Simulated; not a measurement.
# Se4In2Zn, a composed functional: a self-consistent calculation at fixed positions

Program: an electronic-structure code (development build), plane waves with its own PAW datasets. The cell matches entry 1537376 of the Crystallography Open Database, at 1.024 times its volume per atom.

## Input

Lengths are in Å, energies in eV and positions fractional. Keys for the starting density, mixing and convergence are left out.

```yaml
crystal:
  lattice:
    - [0.0, 5.755665, 0.0]
    - [5.755665, 0.0, 0.0]
    - [2.877832, 2.877832, -5.754657]
  atoms:
    - { symbol: Se, position: [0.35, 0.39, 0.74] }
    - { symbol: Se, position: [0.61, 0.09, 0.26] }
    - { symbol: Se, position: [0.91, 0.87, 0.74] }
    - { symbol: Se, position: [0.13, 0.65, 0.26] }
    - { symbol: In, position: [0.75, 0.25, 0.5] }
    - { symbol: Zn, position: [0.0, 0.0, 0.0] }
    - { symbol: In, position: [0.5, 0.5, 0.0] }
kpoints:
  mp_grid: { grid: [2, 2, 2], shift: [0, 0, 0] }
magnetization:
  spin_polarized: false
scf:
  occupations: { method: fermi_dirac }
hamiltonian:
  pseudopotentials: { kind: paw }
  xc: { preset: r2scan0, exx: 0.075 }
basis:
  ecutwfc: 500
```

## Result

The hybrid ran on the mesh above. Its free energy and density were then corrected to a 4×4×3 mesh, by adding the change that an r2SCAN run showed between the two meshes.

- Free energy: -36465.7710 eV per cell, -5209.3959 eV per atom (its zero depends on the PAW datasets)
- Valence electrons: 102
- k-points at the start of the run: 4
- Spin: not polarised

Electrons near each atom are the smooth valence density's integral over a sphere (radii in Å: Se 1.40, In 1.40, Zn 1.40). The spheres may overlap, only waves up to 11 Å⁻¹ are summed, and the values aren't ionic charges.

| Atom | Electrons |
|---|---|
| Se 1 | 15.09 |
| Se 2 | 15.09 |
| Se 3 | 15.09 |
| Se 4 | 15.09 |
| In 5 | 11.46 |
| Zn 6 | 11.30 |
| In 7 | 11.45 |

Long-wave Fourier components of the smooth valence density, as its integral over the cell times exp(-iG·r), in electrons:

| h k l | d, Å | Re | Im |
|---|---|---|---|
| 0 0 1 | 5.755 | 7.03 | 0.00 |
| 0 1 0 | 5.148 | 2.35 | -5.26 |
| 1 0 0 | 5.148 | 2.35 | 5.26 |
| 0 1 1 | 5.148 | 2.35 | 5.26 |
| 1 0 1 | 5.148 | 2.35 | -5.26 |
| 1 -1 0 | 4.070 | 8.91 | 0.00 |
| 1 1 1 | 4.070 | 8.91 | 0.00 |
| 1 -1 1 | 3.323 | 25.2 | 45.5 |
| 1 -1 -1 | 3.323 | 25.2 | -45.5 |
| 1 1 0 | 3.323 | 25.2 | 45.5 |
| 1 1 2 | 3.323 | 25.2 | -45.5 |
| 0 1 2 | 3.192 | -1.36 | -11.4 |
| 0 1 -1 | 3.192 | -1.36 | 11.4 |
| 1 0 2 | 3.192 | -1.36 | 11.4 |

This state isn't known to be the ground state.
